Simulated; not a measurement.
# N5P3, r2SCAN: a self-consistent calculation at fixed positions

Program: an electronic-structure code (development build), plane waves with its own PAW datasets. The cell is strained, with displaced atoms. It was generated, and needn't be a real material.

## Input

Lengths are in Å, energies in eV and positions fractional. Keys for the starting density, mixing and convergence are left out.

```yaml
crystal:
  lattice:
    - [0.006662, 2.585128, -0.00564]
    - [0.002393, -0.009497, 4.367964]
    - [6.378514, 1.313721, -2.183301]
  atoms:
    - { symbol: "N", position: [0.040845, 0.973986, 0.809709] }
    - { symbol: "N", position: [0.909018, 0.213262, 0.215712] }
    - { symbol: "N", position: [0.51418, 0.509052, 0.990097] }
    - { symbol: P, position: [0.659231, 0.779228, 0.646947] }
    - { symbol: P, position: [0.33449, 0.146742, 0.359069] }
    - { symbol: P, position: [0.974723, 0.330715, 0.021493] }
    - { symbol: "N", position: [0.767019, 0.955211, 0.441857] }
    - { symbol: "N", position: [0.264971, 0.490287, 0.545824] }
kpoints:
  mp_grid: { grid: [7, 4, 3], shift: [0.5, 0.0, 0.0] }
magnetization:
  spin_polarized: false
scf:
  occupations: { method: fermi_dirac }
  lower_state_search: "off"
hamiltonian:
  pseudopotentials: { kind: paw }
  xc: r2scan
basis:
  ecutwfc: 500
```

## Result

- Free energy: -4203.0531 eV per cell, -525.3816 eV per atom (its zero depends on the PAW datasets)
- Energy extrapolated to zero smearing: -4203.0531 eV per cell
- Valence electrons: 40
- k-points at the start of the run: 43
- Spin: not polarised

Electrons near each atom are the smooth valence density's integral over a sphere (radii in Å: N 1.02, P 1.39). The spheres may overlap, only waves up to 11 Å⁻¹ are summed, and the values aren't ionic charges.

| Atom | Electrons |
|---|---|
| N 1 | 5.42 |
| N 2 | 5.69 |
| N 3 | 5.51 |
| P 4 | 7.13 |
| P 5 | 8.00 |
| P 6 | 8.33 |
| N 7 | 5.40 |
| N 8 | 5.49 |

Long-wave Fourier components of the smooth valence density, as its integral over the cell times exp(-iG·r), in electrons:

| h k l | d, Å | Re | Im |
|---|---|---|---|
| 0 0 1 | 6.376 | -2.38 | -0.65 |
| 0 1 0 | 4.134 | 1.41 | -4.00 |
| 0 1 -1 | 4.131 | 3.25 | -3.02 |
| 0 0 2 | 3.188 | 4.31 | 1.44 |
| 0 1 1 | 3.048 | -9.31 | -2.90 |
| 0 1 -2 | 3.045 | -7.98 | -4.71 |
| 1 0 1 | 2.536 | 3.19 | 0.35 |
| 1 0 0 | 2.531 | 2.49 | 1.29 |
| 1 -1 1 | 2.229 | 4.01 | -0.93 |
| 1 1 0 | 2.220 | 5.34 | 1.88 |
| 1 0 2 | 2.214 | -6.74 | -0.18 |
| 1 0 -1 | 2.204 | -3.02 | 0.77 |
| 0 1 2 | 2.204 | -6.64 | 6.38 |
| 0 1 -3 | 2.201 | -6.59 | 5.89 |

This state isn't known to be the ground state.
